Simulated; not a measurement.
# Eu8Si4, PBE: a self-consistent calculation at fixed positions

Program: an electronic-structure code (development build), plane waves with its own PAW datasets. The cell matches entry 1531856 of the Crystallography Open Database, at 1.011 times its volume per atom.

## Input

Lengths are in Å, energies in eV and positions fractional. Keys for the starting density, mixing and convergence are left out.

```yaml
crystal:
  lattice:
    - [7.850209, 0.0, 0.0]
    - [0.0, 5.065849, 0.0]
    - [0.0, 0.0, 9.42005]
  atoms:
    - { symbol: Eu, position: [0.0188, 0.25, 0.6826] }
    - { symbol: Eu, position: [0.4812, 0.75, 0.1826] }
    - { symbol: Eu, position: [0.5188, 0.25, 0.8174] }
    - { symbol: Eu, position: [0.9812, 0.75, 0.3174] }
    - { symbol: Si, position: [0.248, 0.25, 0.409] }
    - { symbol: Si, position: [0.252, 0.75, 0.909] }
    - { symbol: Si, position: [0.748, 0.25, 0.091] }
    - { symbol: Si, position: [0.752, 0.75, 0.591] }
    - { symbol: Eu, position: [0.1558, 0.25, 0.079] }
    - { symbol: Eu, position: [0.3442, 0.75, 0.579] }
    - { symbol: Eu, position: [0.6558, 0.25, 0.421] }
    - { symbol: Eu, position: [0.8442, 0.75, 0.921] }
kpoints:
  mp_grid: { grid: [3, 4, 2], shift: [0.0, 0.5, 0.0] }
magnetization:
  spin_polarized: false
scf:
  occupations: { method: fermi_dirac }
  lower_state_search: "off"
hamiltonian:
  pseudopotentials: { kind: paw }
  xc: pbe
basis:
  ecutwfc: 420
```

## Result

- Free energy: -72626.7335 eV per cell, -6052.2278 eV per atom (its zero depends on the PAW datasets)
- Energy extrapolated to zero smearing: -72623.3445 eV per cell
- Valence electrons: 152
- k-points at the start of the run: 8
- Spin: not polarised

Electrons near each atom are the smooth valence density's integral over a sphere (radii in Å: Eu 1.40, Si 1.40). The spheres may overlap, only waves up to 11 Å⁻¹ are summed, and the values aren't ionic charges.

| Atom | Electrons |
|---|---|
| Eu 1 | 14.69 |
| Eu 2 | 14.69 |
| Eu 3 | 14.69 |
| Eu 4 | 14.69 |
| Si 5 | 3.08 |
| Si 6 | 3.08 |
| Si 7 | 3.08 |
| Si 8 | 3.08 |
| Eu 9 | 14.74 |
| Eu 10 | 14.74 |
| Eu 11 | 14.74 |
| Eu 12 | 14.74 |

Long-wave Fourier components of the smooth valence density, as its integral over the cell times exp(-iG·r), in electrons:

| h k l | d, Å | Re | Im |
|---|---|---|---|
| 1 0 1 | 6.031 | 4.62 | 0.00 |
| 1 0 -1 | 6.031 | 4.62 | 0.00 |
| 0 0 2 | 4.710 | -1.68 | 0.00 |
| 0 1 1 | 4.462 | 16.8 | 0.00 |
| 0 1 -1 | 4.462 | -16.8 | 0.00 |
| 1 0 2 | 4.039 | -29.8 | 0.00 |
| 1 0 -2 | 4.039 | 29.8 | 0.00 |
| 2 0 0 | 3.925 | 19.9 | 0.00 |
| 1 1 1 | 3.879 | -25.1 | 0.00 |
| 1 1 -1 | 3.879 | -25.1 | 0.00 |
| 1 -1 1 | 3.879 | 25.1 | 0.00 |
| 1 -1 -1 | 3.879 | 25.1 | 0.00 |
| 2 0 1 | 3.623 | -10.3 | 0.00 |
| 2 0 -1 | 3.623 | 10.3 | 0.00 |

This state isn't known to be the ground state.
